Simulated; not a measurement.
# Na4Ag2Sb2, PBE: a self-consistent calculation at fixed positions

Program: an electronic-structure code (development build), plane waves with its own PAW datasets. The cell is a known structure type with other elements put in, then strained and with its atoms displaced. It was generated, and needn't be a real material.

## Input

Lengths are in Å, energies in eV and positions fractional. Keys for the starting density, mixing and convergence are left out.

```yaml
crystal:
  lattice:
    - [4.55416, 3.871325, 0.011802]
    - [4.473685, -3.775214, -0.00657]
    - [-0.003328, -0.013953, -5.875519]
  atoms:
    - { symbol: Na, position: [0.648606, 0.966901, 0.72041] }
    - { symbol: Na, position: [0.280376, 0.072168, 0.238451] }
    - { symbol: Na, position: [0.938131, 0.66415, 0.312338] }
    - { symbol: Na, position: [0.043066, 0.275784, 0.795986] }
    - { symbol: Ag, position: [0.535762, 0.519421, 0.963547] }
    - { symbol: Ag, position: [0.523825, 0.443471, 0.495903] }
    - { symbol: Sb, position: [0.220425, 0.814971, 0.712069] }
    - { symbol: Sb, position: [0.752487, 0.221276, 0.261109] }
kpoints:
  mp_grid: { grid: [3, 3, 3], shift: [0.5, 0.0, 0.5] }
magnetization:
  spin_polarized: false
scf:
  occupations: { method: fermi_dirac }
  lower_state_search: "off"
hamiltonian:
  pseudopotentials: { kind: paw }
  xc: pbe
basis:
  ecutwfc: 420
```

## Result

- Free energy: -34096.7559 eV per cell, -4262.0945 eV per atom (its zero depends on the PAW datasets)
- Energy extrapolated to zero smearing: -34096.7551 eV per cell
- Valence electrons: 104
- k-points at the start of the run: 14
- Spin: not polarised

Electrons near each atom are the smooth valence density's integral over a sphere (radii in Å: Na 1.40, Ag 1.40, Sb 1.40). The spheres may overlap, only waves up to 11 Å⁻¹ are summed, and the values aren't ionic charges.

| Atom | Electrons |
|---|---|
| Na 1 | 8.32 |
| Na 2 | 8.28 |
| Na 3 | 8.28 |
| Na 4 | 8.30 |
| Ag 5 | 18.08 |
| Ag 6 | 18.36 |
| Sb 7 | 13.20 |
| Sb 8 | 13.51 |

Long-wave Fourier components of the smooth valence density, as the integral over the cell of the density times exp(-iG·r), in electrons:

| h k l | d, Å | Re | Im |
|---|---|---|---|
| 1 0 0 | 5.896 | -21.7 | 5.96 |
| 0 0 1 | 5.875 | -6.07 | 3.26 |
| 0 1 0 | 5.774 | -15.4 | -7.50 |
| 1 1 0 | 4.513 | 33.5 | -6.19 |
| 1 0 -1 | 4.171 | -12.4 | 3.18 |
| 1 0 1 | 4.153 | 12.7 | -3.96 |
| 0 1 1 | 4.124 | -14.7 | 2.51 |
| 0 1 -1 | 4.112 | 11.9 | -1.71 |
| 1 -1 0 | 3.823 | 6.48 | -12.9 |
| 1 1 -1 | 3.581 | -6.72 | -15.5 |
| 1 1 1 | 3.577 | 2.93 | -8.16 |
| 1 -1 -1 | 3.211 | 23.2 | 7.71 |
| 1 -1 1 | 3.197 | -13.2 | 10.5 |
| 2 0 0 | 2.948 | 8.61 | -14.6 |

This state isn't known to be the ground state.
